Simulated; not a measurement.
# Rb2KF6V, PBE +U: a self-consistent calculation at fixed positions

Program: an electronic-structure code (development build), plane waves with its own PAW datasets. The cell is strained, with displaced atoms. It was generated, and needn't be a real material.

## Input

Lengths are in Å, energies in eV and positions fractional. Keys for the starting density, mixing and convergence are left out.

```yaml
crystal:
  lattice:
    - [0.012444, 4.366347, 4.35782]
    - [4.334744, 0.055055, 4.315209]
    - [4.360863, 4.349854, 0.028936]
  atoms:
    - { symbol: Rb, position: [0.252337, 0.232858, 0.24561] }
    - { symbol: Rb, position: [0.715156, 0.746679, 0.756751] }
    - { symbol: K, position: [0.497647, 0.499664, 0.479775] }
    - { symbol: F, position: [0.757421, 0.249757, 0.221033] }
    - { symbol: F, position: [0.189443, 0.74322, 0.290918] }
    - { symbol: F, position: [0.217822, 0.802073, 0.797362] }
    - { symbol: F, position: [0.782853, 0.237809, 0.757997] }
    - { symbol: F, position: [0.230173, 0.220036, 0.779153] }
    - { symbol: F, position: [0.742943, 0.807224, 0.245027] }
    - { symbol: V, position: [0.998571, 0.995303, 0.01984] }
kpoints:
  mp_grid: { grid: [4, 4, 4], shift: [0.5, 0.0, 0.5] }
magnetization:
  spin_polarized: true
scf:
  occupations: { method: fermi_dirac }
hamiltonian:
  pseudopotentials: { kind: paw }
  xc: pbe
  hubbard:
    projectors: all-electron-ortho-atomic
    sites: [{ species: V, l: d, u_eff: 6.35 }, { species: F, l: p, u_eff: 0.0 }]
    v: [{ species: [V, F], l: [d, p], v: 1.53, r_cut: 2.171 }]
basis:
  ecutwfc: 420
```

## Result

- Free energy: -15844.4026 eV per cell, -1584.4403 eV per atom (its zero depends on the PAW datasets)
- Energy extrapolated to zero smearing: -15844.4026 eV per cell
- Valence electrons: 82
- k-points at the start of the run: 32
- Spin: collinear
- Total spin moment of the cell: about 2.0 μB

Electrons near each atom are the smooth valence density's integral over a sphere (radii in Å: Rb 1.40, K 1.40, F 0.96, V 1.40). The spheres may overlap, only waves up to 11 Å⁻¹ are summed, and the values aren't ionic charges. The spin moments are the program's own, from other spheres that don't overlap.

| Atom | Electrons | Spin moment, μB |
|---|---|---|
| Rb 1 | 7.46 | 0.00 |
| Rb 2 | 7.47 | 0.00 |
| K 3 | 8.12 | 0.00 |
| F 4 | 6.75 | 0.00 |
| F 5 | 6.74 | 0.01 |
| F 6 | 6.77 | 0.01 |
| F 7 | 6.71 | 0.01 |
| F 8 | 6.73 | 0.00 |
| F 9 | 6.74 | 0.00 |
| V 10 | 12.89 | 1.43 |

Long-wave Fourier components of the smooth valence density, as its integral over the cell times exp(-iG·r), in electrons:

| h k l | d, Å | Re | Im |
|---|---|---|---|
| 1 1 1 | 5.038 | 12.5 | -2.58 |
| 1 0 0 | 5.019 | 7.88 | 0.39 |
| 0 0 1 | 4.994 | 7.03 | -2.24 |
| 0 1 0 | 4.954 | 9.86 | -0.37 |
| 0 1 1 | 4.341 | 18.2 | -1.44 |
| 1 0 1 | 4.330 | 17.3 | -0.15 |
| 1 1 0 | 4.322 | 17.5 | -0.75 |
| 2 1 1 | 3.084 | 11.8 | 0.78 |
| 1 1 2 | 3.080 | 12.1 | 2.97 |
| 1 0 -1 | 3.068 | 10.6 | 0.74 |
| 1 2 1 | 3.058 | 13.4 | 7.41 |
| 1 -1 0 | 3.052 | 11.5 | -0.79 |
| 0 1 -1 | 3.034 | 11.6 | -2.19 |
| 2 1 2 | 2.629 | 3.82 | -3.25 |

This state isn't known to be the ground state.
